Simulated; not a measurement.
# Zr2Br6, r2SCAN +U: a self-consistent calculation at fixed positions

Program: an electronic-structure code (development build), plane waves with its own PAW datasets. The cell is a known structure type with other elements put in, at an estimated volume. It was generated, and needn't be a real material.

## Input

Lengths are in Å, energies in eV and positions fractional. Keys for the starting density, mixing and convergence are left out.

```yaml
crystal:
  lattice:
    - [3.321305, 5.752666, 0.0]
    - [-3.321305, 5.752666, 0.0]
    - [0.0, 0.0, 6.083715]
  atoms:
    - { symbol: Zr, position: [0.0, 0.0, 0.0] }
    - { symbol: Zr, position: [0.0, 0.0, 0.5] }
    - { symbol: Br, position: [0.325, 0.675, 0.25] }
    - { symbol: Br, position: [0.325, 0.0, 0.75] }
    - { symbol: Br, position: [0.0, 0.325, 0.25] }
    - { symbol: Br, position: [0.675, 0.325, 0.75] }
    - { symbol: Br, position: [0.675, 0.0, 0.25] }
    - { symbol: Br, position: [0.0, 0.675, 0.75] }
kpoints:
  mp_grid: { grid: [3, 3, 3], shift: [0.0, 0.0, 0.0] }
magnetization:
  spin_polarized: false
scf:
  occupations: { method: fermi_dirac }
  lower_state_search: "off"
hamiltonian:
  pseudopotentials: { kind: paw }
  xc: r2scan
  hubbard:
    projectors: all-electron-ortho-atomic
    sites: [{ species: Zr, l: d, u_eff: 5.91 }]
basis:
  ecutwfc: 500
```

## Result

- Free energy: -25149.8586 eV per cell, -3143.7323 eV per atom (its zero depends on the PAW datasets)
- Energy extrapolated to zero smearing: -25149.8586 eV per cell
- Valence electrons: 66
- k-points at the start of the run: 6
- Spin: not polarised

Electrons near each atom are the smooth valence density's integral over a sphere (radii in Å: Zr 1.40, Br 1.40). The spheres may overlap, only waves up to 11 Å⁻¹ are summed, and the values aren't ionic charges.

| Atom | Electrons |
|---|---|
| Zr 1 | 9.99 |
| Zr 2 | 9.99 |
| Br 3 | 6.23 |
| Br 4 | 6.23 |
| Br 5 | 6.23 |
| Br 6 | 6.23 |
| Br 7 | 6.23 |
| Br 8 | 6.23 |

Eigenvalues of the Hubbard occupation matrices (for one spin):

- Zr 1 4d: 0.09 0.09 0.26 0.26 0.57
- Zr 2 4d: 0.09 0.09 0.26 0.26 0.57

Long-wave Fourier components of the smooth valence density, as its integral over the cell times exp(-iG·r), in electrons:

| h k l | d, Å | Re | Im |
|---|---|---|---|
| 0 1 0 | 5.753 | 19.8 | 0.00 |
| 1 0 0 | 5.753 | 19.8 | 0.00 |
| 1 1 0 | 5.753 | 19.8 | 0.00 |
| 1 2 0 | 3.321 | 3.04 | 0.00 |
| 1 -1 0 | 3.321 | 3.04 | 0.00 |
| 2 1 0 | 3.321 | 3.04 | 0.00 |
| 0 0 2 | 3.042 | -6.40 | 0.00 |
| 1 2 1 | 2.915 | 14.2 | 0.00 |
| 1 2 -1 | 2.915 | -14.2 | 0.00 |
| 1 -1 1 | 2.915 | 14.2 | 0.00 |
| 1 -1 -1 | 2.915 | -14.2 | 0.00 |
| 2 1 1 | 2.915 | -14.2 | 0.00 |
| 2 1 -1 | 2.915 | 14.2 | 0.00 |
| 0 2 0 | 2.876 | 10.1 | 0.00 |

This state isn't known to be the ground state.
